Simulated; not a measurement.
# Au3Cs2, a composed functional: a self-consistent calculation at fixed positions

Program: an electronic-structure code (development build), plane waves with its own PAW datasets. The cell is a known structure type with other elements put in, then strained and with its atoms displaced. It was generated, and needn't be a real material.

## Input

Lengths are in Å, energies in eV and positions fractional. Keys for the starting density, mixing and convergence are left out.

```yaml
crystal:
  lattice:
    - [-0.120417, 5.749746, 0.006524]
    - [5.150141, -0.105859, -0.024329]
    - [2.539825, 2.816059, -5.282906]
  atoms:
    - { symbol: Au, position: [0.985629, 0.996929, 0.983483] }
    - { symbol: Au, position: [0.259694, 0.565015, 0.025383] }
    - { symbol: Au, position: [0.819242, 0.497462, 0.944855] }
    - { symbol: Cs, position: [0.690127, 0.217007, 0.621499] }
    - { symbol: Cs, position: [0.267301, 0.796319, 0.402784] }
kpoints:
  mp_grid: { grid: [4, 4, 4], shift: [0.5, 0.5, 0.5] }
magnetization:
  spin_polarized: false
scf:
  occupations: { method: fermi_dirac }
  lower_state_search: "off"
hamiltonian:
  pseudopotentials: { kind: paw }
  xc:
    exchange: { pbe: { weight: 1.0, kappa: 0.623, mu: 0.2498 } }
    correlation: { pbe: { weight: 1.0, beta: 0.068 } }
basis:
  ecutwfc: 420
```

## Result

- Free energy: -50945.0311 eV per cell, -10189.0062 eV per atom (its zero depends on the PAW datasets)
- Energy extrapolated to zero smearing: -50945.0079 eV per cell
- Valence electrons: 75
- k-points at the start of the run: 32
- Spin: not polarised

Electrons near each atom are the smooth valence density's integral over a sphere (radii in Å: Au 1.40, Cs 1.40). The spheres may overlap, only waves up to 11 Å⁻¹ are summed, and the values aren't ionic charges.

| Atom | Electrons |
|---|---|
| Au 1 | 17.80 |
| Au 2 | 17.79 |
| Au 3 | 17.81 |
| Cs 4 | 6.71 |
| Cs 5 | 6.72 |

Long-wave Fourier components of the smooth valence density, as its integral over the cell times exp(-iG·r), in electrons:

| h k l | d, Å | Re | Im |
|---|---|---|---|
| 0 0 1 | 5.274 | 38.0 | 5.31 |
| 1 0 0 | 5.050 | 18.8 | -0.39 |
| 1 0 1 | 5.042 | 8.44 | 3.11 |
| 0 1 1 | 4.643 | -7.53 | 4.17 |
| 0 1 0 | 4.608 | -11.5 | 6.03 |
| 1 -1 0 | 3.915 | -5.84 | 0.00 |
| 1 1 1 | 3.757 | 12.3 | 0.18 |
| 1 -1 -1 | 3.156 | 2.52 | 3.05 |
| 1 -1 1 | 3.131 | 13.5 | 2.51 |
| 1 1 2 | 3.068 | 27.1 | 0.41 |
| 1 1 0 | 3.052 | 17.8 | 1.53 |
| 1 0 -1 | 3.002 | 25.8 | -2.56 |
| 1 0 2 | 2.996 | 9.13 | 3.78 |
| 0 1 2 | 2.916 | -10.9 | 3.68 |

This state isn't known to be the ground state.
